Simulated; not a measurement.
# Hg6Sc2, PBE with spin-orbit coupling: a self-consistent calculation at fixed positions

Program: an electronic-structure code (development build), plane waves with its own PAW datasets. The cell is strained, with displaced atoms. It was generated, and needn't be a real material.

## Input

Lengths are in Å, energies in eV and positions fractional. Keys for the starting density, mixing and convergence are left out.

```yaml
crystal:
  lattice:
    - [6.488058, -0.004981, -0.010325]
    - [-3.248343, 5.658931, 0.006049]
    - [-0.00772, 0.000765, 4.864314]
  atoms:
    - { symbol: Hg, position: [0.827233, 0.659026, 0.249849] }
    - { symbol: Hg, position: [0.173835, 0.844551, 0.74753] }
    - { symbol: Hg, position: [0.342366, 0.170003, 0.25516] }
    - { symbol: Hg, position: [0.168316, 0.332347, 0.748268] }
    - { symbol: Hg, position: [0.832566, 0.167774, 0.256867] }
    - { symbol: Hg, position: [0.66717, 0.83349, 0.749761] }
    - { symbol: Sc, position: [0.33224, 0.675264, 0.238041] }
    - { symbol: Sc, position: [0.662082, 0.329735, 0.743939] }
kpoints:
  mp_grid: { grid: [3, 3, 4], shift: [0.0, 0.0, 0.0] }
magnetization:
  noncollinear: true
  spin_orbit: true
scf:
  occupations: { method: fermi_dirac }
hamiltonian:
  pseudopotentials: { kind: paw_fr }
  xc: pbe
basis:
  ecutwfc: 420
```

## Result

- Free energy: -87398.4847 eV per cell, -10924.8106 eV per atom (its zero depends on the PAW datasets)
- Energy extrapolated to zero smearing: -87398.4172 eV per cell
- Valence electrons: 142
- k-points at the start of the run: 19
- Spin: spinor wavefunctions, with every site's spin moment under 0.01 μB

Electrons near each atom are the smooth valence density's integral over a sphere (radii in Å: Hg 1.40, Sc 1.40). The spheres may overlap, only waves up to 11 Å⁻¹ are summed, and the values aren't ionic charges.

| Atom | Electrons |
|---|---|
| Hg 1 | 18.61 |
| Hg 2 | 18.61 |
| Hg 3 | 18.62 |
| Hg 4 | 18.60 |
| Hg 5 | 18.61 |
| Hg 6 | 18.61 |
| Sc 7 | 9.35 |
| Sc 8 | 9.37 |

Long-wave Fourier components of the smooth valence density, as its integral over the cell times exp(-iG·r), in electrons:

| h k l | d, Å | Re | Im |
|---|---|---|---|
| 0 1 0 | 5.656 | 8.86 | -1.24 |
| 1 -1 0 | 5.632 | 7.60 | -1.19 |
| 1 0 0 | 5.624 | 5.78 | 0.28 |
| 0 0 1 | 4.864 | -1.37 | 0.05 |
| 0 1 1 | 3.689 | -12.8 | 3.34 |
| 0 1 -1 | 3.688 | 11.4 | -0.04 |
| 1 -1 -1 | 3.687 | 12.7 | -1.06 |
| 1 0 -1 | 3.684 | -14.0 | -0.89 |
| 1 -1 1 | 3.676 | -12.8 | 2.30 |
| 1 0 1 | 3.675 | 13.3 | -0.21 |
| 1 -2 0 | 3.262 | -13.3 | -0.01 |
| 1 1 0 | 3.258 | -13.4 | -1.53 |
| 2 -1 0 | 3.244 | -13.3 | 2.06 |
| 0 2 0 | 2.828 | -40.4 | 0.70 |

This state isn't known to be the ground state.
